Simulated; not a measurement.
# Y4Sn2Se10, PBE: a self-consistent calculation at fixed positions

Program: an electronic-structure code (development build), plane waves with its own PAW datasets. The cell is a known structure type with other elements put in, then strained and with its atoms displaced. It was generated, and needn't be a real material.

## Input

Lengths are in Å, energies in eV and positions fractional. Keys for the starting density, mixing and convergence are left out.

```yaml
crystal:
  lattice:
    - [7.835856, -0.028297, -0.074277]
    - [-0.041313, 11.57922, -0.034334]
    - [-0.036708, -0.011622, 3.946918]
  atoms:
    - { symbol: "Y", position: [0.46273, 0.187011, 0.535373] }
    - { symbol: "Y", position: [0.518483, 0.824047, 0.537685] }
    - { symbol: "Y", position: [0.975367, 0.322945, 0.525185] }
    - { symbol: "Y", position: [0.042607, 0.660734, 0.43969] }
    - { symbol: Sn, position: [0.017509, 0.010809, 0.980737] }
    - { symbol: Sn, position: [0.505063, 0.474399, 0.060541] }
    - { symbol: Se, position: [0.857795, 0.082503, 0.446995] }
    - { symbol: Se, position: [0.180568, 0.895187, 0.524323] }
    - { symbol: Se, position: [0.289986, 0.421587, 0.520496] }
    - { symbol: Se, position: [0.660806, 0.579051, 0.450543] }
    - { symbol: Se, position: [0.154235, 0.183773, 0.021261] }
    - { symbol: Se, position: [0.842866, 0.800228, 0.0201] }
    - { symbol: Se, position: [0.679256, 0.306743, 0.973573] }
    - { symbol: Se, position: [0.355486, 0.703073, 0.015099] }
    - { symbol: Se, position: [0.502934, 0.017604, 0.956096] }
    - { symbol: Se, position: [0.010283, 0.505095, 0.003835] }
kpoints:
  mp_grid: { grid: [3, 2, 5], shift: [0.0, 0.0, 0.5] }
magnetization:
  spin_polarized: false
scf:
  occupations: { method: fermi_dirac }
  lower_state_search: "off"
hamiltonian:
  pseudopotentials: { kind: paw }
  xc: pbe
basis:
  ecutwfc: 420
```

## Result

- Free energy: -82149.0794 eV per cell, -5134.3175 eV per atom (its zero depends on the PAW datasets)
- Energy extrapolated to zero smearing: -82149.0499 eV per cell
- Valence electrons: 232
- k-points at the start of the run: 16
- Spin: not polarised

Electrons near each atom are the smooth valence density's integral over a sphere (radii in Å: Y 1.40, Sn 1.40, Se 1.40). The spheres may overlap, only waves up to 11 Å⁻¹ are summed, and the values aren't ionic charges.

| Atom | Electrons |
|---|---|
| Y 1 | 8.89 |
| Y 2 | 8.89 |
| Y 3 | 8.89 |
| Y 4 | 8.93 |
| Sn 5 | 12.60 |
| Sn 6 | 12.52 |
| Se 7 | 15.27 |
| Se 8 | 15.15 |
| Se 9 | 15.19 |
| Se 10 | 15.26 |
| Se 11 | 15.36 |
| Se 12 | 15.05 |
| Se 13 | 15.27 |
| Se 14 | 15.16 |
| Se 15 | 15.18 |
| Se 16 | 15.28 |

Long-wave Fourier components of the smooth valence density, as its integral over the cell times exp(-iG·r), in electrons:

| h k l | d, Å | Re | Im |
|---|---|---|---|
| 0 1 0 | 11.579 | -1.75 | -2.23 |
| 1 0 0 | 7.835 | 4.89 | -5.68 |
| 1 -1 0 | 6.511 | 10.0 | 1.15 |
| 1 1 0 | 6.467 | 14.7 | -4.23 |
| 0 2 0 | 5.789 | 13.6 | -1.38 |
| 1 -2 0 | 4.672 | -4.98 | 1.85 |
| 1 2 0 | 4.640 | 10.3 | -4.29 |
| 0 0 1 | 3.946 | 18.7 | -4.46 |
| 2 0 0 | 3.917 | 21.6 | -5.05 |
| 0 3 0 | 3.860 | -7.63 | -12.3 |
| 0 1 -1 | 3.742 | -2.09 | -11.6 |
| 0 1 1 | 3.728 | 8.46 | 5.99 |
| 2 -1 0 | 3.719 | 18.9 | 8.06 |
| 2 1 0 | 3.703 | -8.48 | 6.51 |

This state isn't known to be the ground state.
